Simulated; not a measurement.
# NdPd3, PBE: a self-consistent calculation at fixed positions

Program: an electronic-structure code (development build), plane waves with its own PAW datasets. The cell matches entry 1522672 of the Crystallography Open Database, at 0.989 times its volume per atom.

## Input

Lengths are in Å, energies in eV and positions fractional. Keys for the starting density, mixing and convergence are left out.

```yaml
crystal:
  lattice:
    - [4.114611, 0.0, 0.0]
    - [0.0, 4.114611, 0.0]
    - [0.0, 0.0, 4.114611]
  atoms:
    - { symbol: Nd, position: [0.0, 0.0, 0.0] }
    - { symbol: Pd, position: [0.0, 0.5, 0.5] }
    - { symbol: Pd, position: [0.5, 0.0, 0.5] }
    - { symbol: Pd, position: [0.5, 0.5, 0.0] }
kpoints:
  mp_grid: { grid: [5, 5, 5], shift: [0.5, 0.5, 0.5] }
magnetization:
  spin_polarized: false
scf:
  occupations: { method: fermi_dirac }
  lower_state_search: "off"
hamiltonian:
  pseudopotentials: { kind: paw }
  xc: pbe
basis:
  ecutwfc: 420
```

## Result

- Free energy: -28251.1173 eV per cell, -7062.7793 eV per atom (its zero depends on the PAW datasets)
- Energy extrapolated to zero smearing: -28250.8218 eV per cell
- Valence electrons: 68
- k-points at the start of the run: 10
- Spin: not polarised

Electrons near each atom are the smooth valence density's integral over a sphere (radii in Å: Nd 1.40, Pd 1.40). The spheres may overlap, only waves up to 11 Å⁻¹ are summed, and the values aren't ionic charges.

| Atom | Electrons |
|---|---|
| Nd 1 | 11.73 |
| Pd 2 | 17.34 |
| Pd 3 | 17.34 |
| Pd 4 | 17.34 |

Long-wave Fourier components of the smooth valence density, as its integral over the cell times exp(-iG·r), in electrons:

| h k l | d, Å | Re | Im |
|---|---|---|---|
| 0 0 1 | 4.115 | -5.16 | 0.00 |
| 0 1 0 | 4.115 | -5.16 | 0.00 |
| 1 0 0 | 4.115 | -5.16 | 0.00 |
| 0 1 1 | 2.909 | -5.09 | 0.00 |
| 0 1 -1 | 2.909 | -5.09 | 0.00 |
| 1 0 1 | 2.909 | -5.09 | 0.00 |
| 1 0 -1 | 2.909 | -5.09 | 0.00 |
| 1 1 0 | 2.909 | -5.09 | 0.00 |
| 1 -1 0 | 2.909 | -5.09 | 0.00 |
| 1 1 1 | 2.376 | 32.3 | 0.00 |
| 1 1 -1 | 2.376 | 32.3 | 0.00 |
| 1 -1 1 | 2.376 | 32.3 | 0.00 |
| 1 -1 -1 | 2.376 | 32.3 | 0.00 |
| 0 0 2 | 2.057 | 26.4 | 0.00 |

This state isn't known to be the ground state.
